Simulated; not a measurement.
# O12Ti4B4F, r2SCAN: a self-consistent calculation at fixed positions

Program: an electronic-structure code (development build), plane waves with its own PAW datasets. The cell is a crystal's, with a point defect. It was generated, and needn't be a real material.

## Input

Lengths are in Å, energies in eV and positions fractional. Keys for the starting density, mixing and convergence are left out.

```yaml
crystal:
  lattice:
    - [7.460039, 4.192222, 0.006036]
    - [-2.529976, 4.267214, 0.09078]
    - [-0.023543, -2.746601, 4.994731]
  atoms:
    - { symbol: O, position: [0.479379, 0.741126, 0.761999] }
    - { symbol: O, position: [0.974354, 0.197926, 0.770525] }
    - { symbol: O, position: [0.268959, 0.233252, 0.766865] }
    - { symbol: O, position: [0.766872, 0.723822, 0.763874] }
    - { symbol: O, position: [0.141163, 0.650825, 0.751948] }
    - { symbol: O, position: [0.623671, 0.16908, 0.734853] }
    - { symbol: O, position: [0.033482, 0.767179, 0.250799] }
    - { symbol: O, position: [0.52125, 0.281546, 0.265911] }
    - { symbol: O, position: [0.222467, 0.281381, 0.250276] }
    - { symbol: O, position: [0.729086, 0.772318, 0.248356] }
    - { symbol: O, position: [0.380418, 0.849205, 0.256841] }
    - { symbol: O, position: [0.871855, 0.325222, 0.261389] }
    - { symbol: Ti, position: [0.001186, 0.003059, 3.9e-05] }
    - { symbol: Ti, position: [0.495629, 0.517169, 0.994571] }
    - { symbol: Ti, position: [0.242166, 0.720993, 0.462107] }
    - { symbol: Ti, position: [0.741615, 0.244936, 0.502918] }
    - { symbol: B, position: [0.126425, 0.354991, 0.742166] }
    - { symbol: B, position: [0.610534, 0.864028, 0.741208] }
    - { symbol: B, position: [0.378753, 0.122251, 0.270127] }
    - { symbol: B, position: [0.87818, 0.620955, 0.243517] }
    - { symbol: F, position: [0.530835, 0.843459, 0.463584] }
kpoints:
  mp_grid: { grid: [3, 4, 4], shift: [0.5, 0.0, 0.5] }
magnetization:
  spin_polarized: false
scf:
  occupations: { method: methfessel_paxton, width: 0.1972 }
  lower_state_search: "off"
hamiltonian:
  pseudopotentials: { kind: paw }
  xc: r2scan
total_charge: -1
basis:
  ecutwfc: 500
```

## Result

- Free energy: -18278.6535 eV per cell, -870.4121 eV per atom (its zero depends on the PAW datasets)
- Energy extrapolated to zero smearing: -18278.6419 eV per cell
- Valence electrons: 140
- k-points at the start of the run: 24
- Spin: not polarised

Electrons near each atom are the smooth valence density's integral over a sphere (radii in Å: O 0.95, Ti 1.40, B 1.15, F 0.96). The spheres may overlap, only waves up to 11 Å⁻¹ are summed, and the values aren't ionic charges.

| Atom | Electrons |
|---|---|
| O 1 | 6.00 |
| O 2 | 5.81 |
| O 3 | 5.88 |
| O 4 | 5.78 |
| O 5 | 5.82 |
| O 6 | 5.86 |
| O 7 | 5.86 |
| O 8 | 5.85 |
| O 9 | 5.80 |
| O 10 | 5.80 |
| O 11 | 6.09 |
| O 12 | 5.79 |
| Ti 13 | 11.06 |
| Ti 14 | 10.85 |
| Ti 15 | 11.07 |
| Ti 16 | 10.97 |
| B 17 | 4.39 |
| B 18 | 5.13 |
| B 19 | 4.66 |
| B 20 | 3.97 |
| F 21 | 7.09 |

Long-wave Fourier components of the smooth valence density, as its integral over the cell times exp(-iG·r), in electrons:

| h k l | d, Å | Re | Im |
|---|---|---|---|
| 1 0 0 | 8.236 | -7.55 | 0.37 |
| 0 0 1 | 5.038 | -5.71 | -3.17 |
| 1 0 -1 | 4.933 | 9.42 | -2.48 |
| 0 1 0 | 4.516 | 2.69 | 5.48 |
| 0 1 -1 | 4.383 | -5.20 | -2.87 |
| 1 -1 0 | 4.200 | -2.25 | 9.38 |
| 2 0 0 | 4.118 | 4.85 | -5.06 |
| 1 1 -1 | 4.053 | 4.09 | -0.69 |
| 1 0 1 | 3.859 | 5.24 | -1.70 |
| 1 1 0 | 3.756 | 14.0 | -2.91 |
| 2 0 -1 | 3.719 | 13.1 | 4.93 |
| 1 -1 1 | 3.708 | 22.1 | -0.18 |
| 2 -1 0 | 3.265 | 4.07 | -4.89 |
| 2 1 -1 | 3.175 | -4.07 | -2.41 |

This state isn't known to be the ground state.
